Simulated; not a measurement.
# Pr2O5K, a composed functional: a self-consistent calculation at fixed positions

Program: an electronic-structure code (development build), plane waves with its own PAW datasets. The system is an isolated atom, molecule or cluster in a periodic box.

## Input

Lengths are in Å, energies in eV and positions fractional. Keys for the starting density, mixing and convergence are left out.

```yaml
crystal:
  lattice:
    - [17.083267, 0.0, 0.0]
    - [0.0, 17.083267, 0.0]
    - [0.0, 0.0, 17.083267]
  atoms:
    - { symbol: Pr, position: [0.5, 0.5, 0.5], spin: 2 }
    - { symbol: O, position: [0.36610742, 0.5, 0.478515117] }
    - { symbol: O, position: [0.521541267, 0.61474202, 0.417702605] }
    - { symbol: O, position: [0.579632089, 0.5, 0.615725673] }
    - { symbol: O, position: [0.521541267, 0.38525798, 0.417702605] }
    - { symbol: O, position: [0.633719467, 0.5, 0.451271443] }
    - { symbol: K, position: [0.560311375, 0.5, 0.300166199] }
    - { symbol: Pr, position: [0.713351556, 0.5, 0.566997116], spin: 2 }
kpoints:
  mp_grid: { grid: [1, 1, 1], shift: [0.0, 0.0, 0.0] }
magnetization:
  spin_polarized: true
scf:
  occupations: { method: gaussian, width: 0.1084 }
hamiltonian:
  pseudopotentials: { kind: paw }
  xc: { exchange: pbe, correlation: lda }
total_charge: -1
basis:
  ecutwfc: 420
```

## Result

- Free energy: -18439.3726 eV per cell, -2304.9216 eV per atom (its zero depends on the PAW datasets)
- Energy extrapolated to zero smearing: -18439.3314 eV per cell
- Valence electrons: 66
- k-points at the start of the run: 1
- Spin: collinear
- Total spin moment of the cell: about 2.0 μB

Electrons near each atom are the smooth valence density's integral over a sphere (radii in Å: Pr 1.40, O 0.95, K 1.40). The spheres may overlap, only waves up to 11 Å⁻¹ are summed, and the values aren't ionic charges. The spin moments are the program's own, from other spheres that don't overlap.

| Atom | Electrons | Spin moment, μB |
|---|---|---|
| Pr 1 | 10.34 | 1.44 |
| O 2 | 5.38 | -0.61 |
| O 3 | 5.36 | -0.73 |
| O 4 | 5.50 | -0.10 |
| O 5 | 5.36 | -0.73 |
| O 6 | 5.49 | -0.26 |
| K 7 | 7.80 | 0.00 |
| Pr 8 | 10.44 | 2.30 |

Long-wave Fourier components of the smooth valence density, as its integral over the cell times exp(-iG·r), in electrons:

| h k l | d, Å | Re | Im |
|---|---|---|---|
| 0 0 1 | 17.083 | -54.2 | -7.82 |
| 0 1 0 | 17.083 | -61.4 | 0.00 |
| 1 0 0 | 17.083 | -49.5 | 19.6 |
| 0 1 1 | 12.080 | 50.3 | 6.14 |
| 0 1 -1 | 12.080 | 50.3 | -6.14 |
| 1 0 1 | 12.080 | 37.6 | -4.41 |
| 1 0 -1 | 12.080 | 42.1 | -25.4 |
| 1 1 0 | 12.080 | 45.3 | -18.7 |
| 1 -1 0 | 12.080 | 45.3 | -18.7 |
| 1 1 1 | 9.863 | -33.9 | 5.44 |
| 1 1 -1 | 9.863 | -38.7 | 22.9 |
| 1 -1 1 | 9.863 | -33.9 | 5.44 |
| 1 -1 -1 | 9.863 | -38.7 | 22.9 |
| 0 0 2 | 8.542 | 30.1 | 6.32 |

This state isn't known to be the ground state.
